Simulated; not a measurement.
# PdSr2O2, r2SCAN +U with spin-orbit coupling: a self-consistent calculation at fixed positions

Program: an electronic-structure code (development build), plane waves with its own PAW datasets. The cell is a known structure type with other elements put in, at an estimated volume. It was generated, and needn't be a real material.

## Input

Lengths are in Å, energies in eV and positions fractional. Keys for the starting density, mixing and convergence are left out.

```yaml
crystal:
  lattice:
    - [0.0, 3.628814, 0.0]
    - [4.561938, 0.0, 0.0]
    - [2.280969, 1.814407, -5.704862]
  atoms:
    - { symbol: Pd, position: [0.0, 0.0, 0.0], spin: 1, spin_axis: [0.35605, 0.28322, -0.89051] }
    - { symbol: Sr, position: [0.265, 0.265, 0.47] }
    - { symbol: Sr, position: [0.735, 0.735, 0.53] }
    - { symbol: O, position: [0.643, 0.143, 0.714] }
    - { symbol: O, position: [0.357, 0.857, 0.286] }
kpoints:
  mp_grid: { grid: [5, 4, 3], shift: [0.0, 0.0, 0.5] }
magnetization:
  noncollinear: true
  spin_orbit: true
scf:
  occupations: { method: fermi_dirac }
hamiltonian:
  pseudopotentials: { kind: paw_fr }
  xc: r2scan
  hubbard:
    projectors: all-electron-ortho-atomic
    sites: [{ species: Pd, l: d, u_eff: 1.67 }]
basis:
  ecutwfc: 500
```

## Result

- Free energy: -15217.0334 eV per cell, -3043.4067 eV per atom (its zero depends on the PAW datasets)
- Energy extrapolated to zero smearing: -15217.0184 eV per cell
- Valence electrons: 50
- k-points at the start of the run: 31
- Spin: spinor wavefunctions, with every site's spin moment under 0.01 μB

Electrons near each atom are the smooth valence density's integral over a sphere (radii in Å: Pd 1.40, Sr 1.40, O 0.95). The spheres may overlap, only waves up to 11 Å⁻¹ are summed, and the values aren't ionic charges.

| Atom | Electrons |
|---|---|
| Pd 1 | 17.11 |
| Sr 2 | 8.38 |
| Sr 3 | 8.38 |
| O 4 | 5.68 |
| O 5 | 5.68 |

Eigenvalues of the Hubbard occupation matrices (spin and orbital together):

- Pd 1 4d: 0.90 0.90 0.96 0.96 0.97 0.97 0.98 0.98 0.99 0.99

Long-wave Fourier components of the smooth valence density, as its integral over the cell times exp(-iG·r), in electrons:

| h k l | d, Å | Re | Im |
|---|---|---|---|
| 0 0 1 | 5.705 | -1.66 | 0.00 |
| 0 1 0 | 4.236 | 19.9 | 0.00 |
| 0 1 1 | 4.236 | 19.9 | 0.00 |
| 1 0 0 | 3.458 | 5.82 | 0.00 |
| 1 0 1 | 3.458 | 5.82 | 0.00 |
| 0 1 2 | 2.921 | 5.72 | 0.00 |
| 0 1 -1 | 2.921 | 5.72 | 0.00 |
| 0 0 2 | 2.852 | 11.7 | 0.00 |
| 1 1 1 | 2.840 | 11.2 | 0.00 |
| 1 -1 0 | 2.840 | 11.2 | 0.00 |
| 1 0 2 | 2.626 | 20.4 | 0.00 |
| 1 0 -1 | 2.626 | 20.4 | 0.00 |
| 1 1 0 | 2.542 | 4.71 | 0.00 |
| 1 1 2 | 2.542 | 4.71 | 0.00 |

This state isn't known to be the ground state.
